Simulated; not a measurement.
# DyAu, PBE: a self-consistent calculation at fixed positions

Program: an electronic-structure code (development build), plane waves with its own PAW datasets. The cell is a known structure type with other elements put in, then strained and with its atoms displaced. It was generated, and needn't be a real material.

## Input

Lengths are in Å, energies in eV and positions fractional. Keys for the starting density, mixing and convergence are left out.

```yaml
crystal:
  lattice:
    - [3.56811, 0.003813, 0.126145]
    - [0.003813, 3.642213, 0.000464]
    - [0.126145, 0.000464, 3.61544]
  atoms:
    - { symbol: Dy, position: [0.512161, 0.500536, 0.520122] }
    - { symbol: Au, position: [0.021357, 0.975376, 0.012007] }
kpoints:
  mp_grid: { grid: [5, 5, 5], shift: [0.0, 0.0, 0.5] }
magnetization:
  spin_polarized: false
scf:
  occupations: { method: fermi_dirac }
  lower_state_search: "off"
hamiltonian:
  pseudopotentials: { kind: paw }
  xc: pbe
basis:
  ecutwfc: 420
```

## Result

- Free energy: -23752.8783 eV per cell, -11876.4391 eV per atom (its zero depends on the PAW datasets)
- Energy extrapolated to zero smearing: -23752.4881 eV per cell
- Valence electrons: 39
- k-points at the start of the run: 63
- Spin: not polarised

Electrons near each atom are the smooth valence density's integral over a sphere (radii in Å: Dy 1.40, Au 1.40). The spheres may overlap, only waves up to 11 Å⁻¹ are summed, and the values aren't ionic charges.

| Atom | Electrons |
|---|---|
| Dy 1 | 17.91 |
| Au 2 | 17.89 |

Long-wave Fourier components of the smooth valence density, as its integral over the cell times exp(-iG·r), in electrons:

| h k l | d, Å | Re | Im |
|---|---|---|---|
| 0 1 0 | 3.642 | -0.87 | 2.16 |
| 0 0 1 | 3.609 | -0.62 | 0.78 |
| 1 0 0 | 3.562 | -0.80 | -0.72 |
| 1 0 1 | 2.629 | 21.3 | -4.44 |
| 0 1 1 | 2.564 | 21.1 | -0.66 |
| 0 1 -1 | 2.563 | 20.8 | 3.65 |
| 1 1 0 | 2.549 | 21.0 | -0.69 |
| 1 -1 0 | 2.544 | 20.6 | -3.63 |
| 1 0 -1 | 2.450 | 20.2 | -0.02 |
| 1 1 1 | 2.133 | -1.53 | 1.51 |
| 1 -1 1 | 2.130 | -2.04 | -0.88 |
| 1 1 -1 | 2.034 | -1.80 | 0.27 |
| 1 -1 -1 | 2.032 | -1.92 | -1.99 |
| 0 2 0 | 1.821 | 13.3 | 1.76 |

This state isn't known to be the ground state.
